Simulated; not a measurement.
# Mg5Au2Ir, a composed functional +U: a self-consistent calculation at fixed positions

Program: an electronic-structure code (development build), plane waves with its own PAW datasets. The cell is a crystal's, with a point defect. It was generated, and needn't be a real material.

## Input

Lengths are in Å, energies in eV and positions fractional. Keys for the starting density, mixing and convergence are left out.

```yaml
crystal:
  lattice:
    - [4.602091, -0.049428, -0.004897]
    - [-2.343851, 4.188826, 0.056727]
    - [-0.008928, 0.114275, 8.443191]
  atoms:
    - { symbol: Mg, position: [0.338418, 0.677669, 0.585322] }
    - { symbol: Mg, position: [0.650178, 0.318929, 0.074529] }
    - { symbol: Mg, position: [0.37525, 0.693682, 0.92199] }
    - { symbol: Mg, position: [0.719077, 0.351378, 0.424259] }
    - { symbol: Au, position: [0.961037, 0.014194, 0.242845] }
    - { symbol: Au, position: [0.96633, 0.986936, 0.771073] }
    - { symbol: Ir, position: [0.275656, 0.618105, 0.229102] }
    - { symbol: Mg, position: [0.633015, 0.372681, 0.755749] }
kpoints:
  mp_grid: { grid: [5, 4, 2], shift: [0.0, 0.5, 0.5] }
magnetization:
  spin_polarized: false
scf:
  occupations: { method: fermi_dirac, width: 0.0844 }
  lower_state_search: "off"
hamiltonian:
  pseudopotentials: { kind: paw }
  xc:
    exchange: { pbe: { weight: 1.0, kappa: 0.565, mu: 0.1047 } }
    correlation: pbe
  hubbard:
    projectors: all-electron-ortho-atomic
    sites: [{ species: Ir, l: d, u_eff: 2.01 }]
basis:
  ecutwfc: 420
```

## Result

- Free energy: -47194.5980 eV per cell, -5899.3248 eV per atom (its zero depends on the PAW datasets)
- Energy extrapolated to zero smearing: -47194.5464 eV per cell
- Valence electrons: 105
- k-points at the start of the run: 20
- Spin: not polarised

Electrons near each atom are the smooth valence density's integral over a sphere (radii in Å: Mg 1.40, Au 1.40, Ir 1.40). The spheres may overlap, only waves up to 11 Å⁻¹ are summed, and the values aren't ionic charges.

| Atom | Electrons |
|---|---|
| Mg 1 | 8.90 |
| Mg 2 | 8.95 |
| Mg 3 | 9.10 |
| Mg 4 | 8.92 |
| Au 5 | 17.85 |
| Au 6 | 17.86 |
| Ir 7 | 15.95 |
| Mg 8 | 9.23 |

Eigenvalues of the Hubbard occupation matrices (for one spin):

- Ir 7 5d: 0.80 0.83 0.88 0.91 0.92

Long-wave Fourier components of the smooth valence density, as its integral over the cell times exp(-iG·r), in electrons:

| h k l | d, Å | Re | Im |
|---|---|---|---|
| 0 0 1 | 8.441 | 5.84 | -5.80 |
| 0 0 2 | 4.221 | -31.6 | -0.56 |
| 0 1 0 | 4.162 | -0.43 | 3.82 |
| 1 -1 0 | 4.063 | 3.72 | 10.4 |
| 1 0 0 | 3.992 | 4.65 | 1.87 |
| 0 1 1 | 3.773 | 1.06 | 4.62 |
| 0 1 -1 | 3.694 | 4.57 | -3.18 |
| 1 -1 -1 | 3.682 | -4.61 | -5.91 |
| 1 -1 1 | 3.641 | 11.3 | 8.07 |
| 1 0 1 | 3.624 | -6.81 | -6.37 |
| 1 0 -1 | 3.593 | 2.45 | 4.10 |
| 0 1 2 | 3.004 | -16.5 | 1.56 |
| 1 -1 -2 | 2.949 | -26.1 | -9.46 |
| 0 1 -2 | 2.925 | -18.7 | -4.71 |

This state isn't known to be the ground state.
